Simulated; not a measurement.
# Ca2H2Br2, PBEsol: a self-consistent calculation at fixed positions

Program: an electronic-structure code (development build), plane waves with its own PAW datasets. The cell is strained, with displaced atoms. It was generated, and needn't be a real material.

## Input

Lengths are in Å, energies in eV and positions fractional. Keys for the starting density, mixing and convergence are left out.

```yaml
crystal:
  lattice:
    - [3.939795, -0.062968, -0.046008]
    - [-0.062968, 3.808341, -0.026073]
    - [-0.094342, -0.053464, 7.964691]
  atoms:
    - { symbol: Ca, position: [0.010035, 0.524454, 0.142493] }
    - { symbol: Ca, position: [0.485751, 0.003184, 0.845953] }
    - { symbol: H, position: [0.006033, 0.009154, 0.005871] }
    - { symbol: H, position: [0.52359, 0.507248, 0.004256] }
    - { symbol: Br, position: [0.999218, 0.53153, 0.668743] }
    - { symbol: Br, position: [0.490258, 0.978637, 0.334025] }
kpoints:
  mp_grid: { grid: [5, 5, 3], shift: [0.5, 0.5, 0.5] }
magnetization:
  spin_polarized: false
scf:
  occupations: { method: fermi_dirac, width: 0.0101 }
  lower_state_search: "off"
hamiltonian:
  pseudopotentials: { kind: paw }
  xc: pbesol
basis:
  ecutwfc: 420
```

## Result

- Free energy: -9099.6834 eV per cell, -1516.6139 eV per atom (its zero depends on the PAW datasets)
- Energy extrapolated to zero smearing: -9099.6834 eV per cell
- Valence electrons: 36
- k-points at the start of the run: 38
- Spin: not polarised

Electrons near each atom are the smooth valence density's integral over a sphere (radii in Å: Ca 1.40, H 0.66, Br 1.40). The spheres may overlap, only waves up to 11 Å⁻¹ are summed, and the values aren't ionic charges.

| Atom | Electrons |
|---|---|
| Ca 1 | 8.46 |
| Ca 2 | 8.42 |
| H 3 | 0.67 |
| H 4 | 0.67 |
| Br 5 | 6.08 |
| Br 6 | 6.07 |

Long-wave Fourier components of the smooth valence density, as its integral over the cell times exp(-iG·r), in electrons:

| h k l | d, Å | Re | Im |
|---|---|---|---|
| 0 0 1 | 7.963 | 6.43 | 0.35 |
| 0 0 2 | 3.981 | -6.41 | -0.30 |
| 1 0 0 | 3.937 | 0.03 | -1.19 |
| 0 1 0 | 3.807 | 0.12 | 2.26 |
| 1 0 -1 | 3.563 | 0.52 | 3.19 |
| 1 0 1 | 3.496 | 0.38 | -3.95 |
| 0 1 -1 | 3.453 | -1.04 | -3.74 |
| 0 1 1 | 3.416 | 0.25 | 3.62 |
| 1 0 -2 | 2.833 | 0.40 | 15.0 |
| 1 -1 0 | 2.783 | -13.7 | -1.42 |
| 0 1 -2 | 2.771 | -1.69 | -14.7 |
| 1 0 2 | 2.767 | 0.91 | -13.8 |
| 0 1 2 | 2.732 | 0.32 | 13.2 |
| 1 1 0 | 2.693 | -13.0 | 0.53 |

This state isn't known to be the ground state.
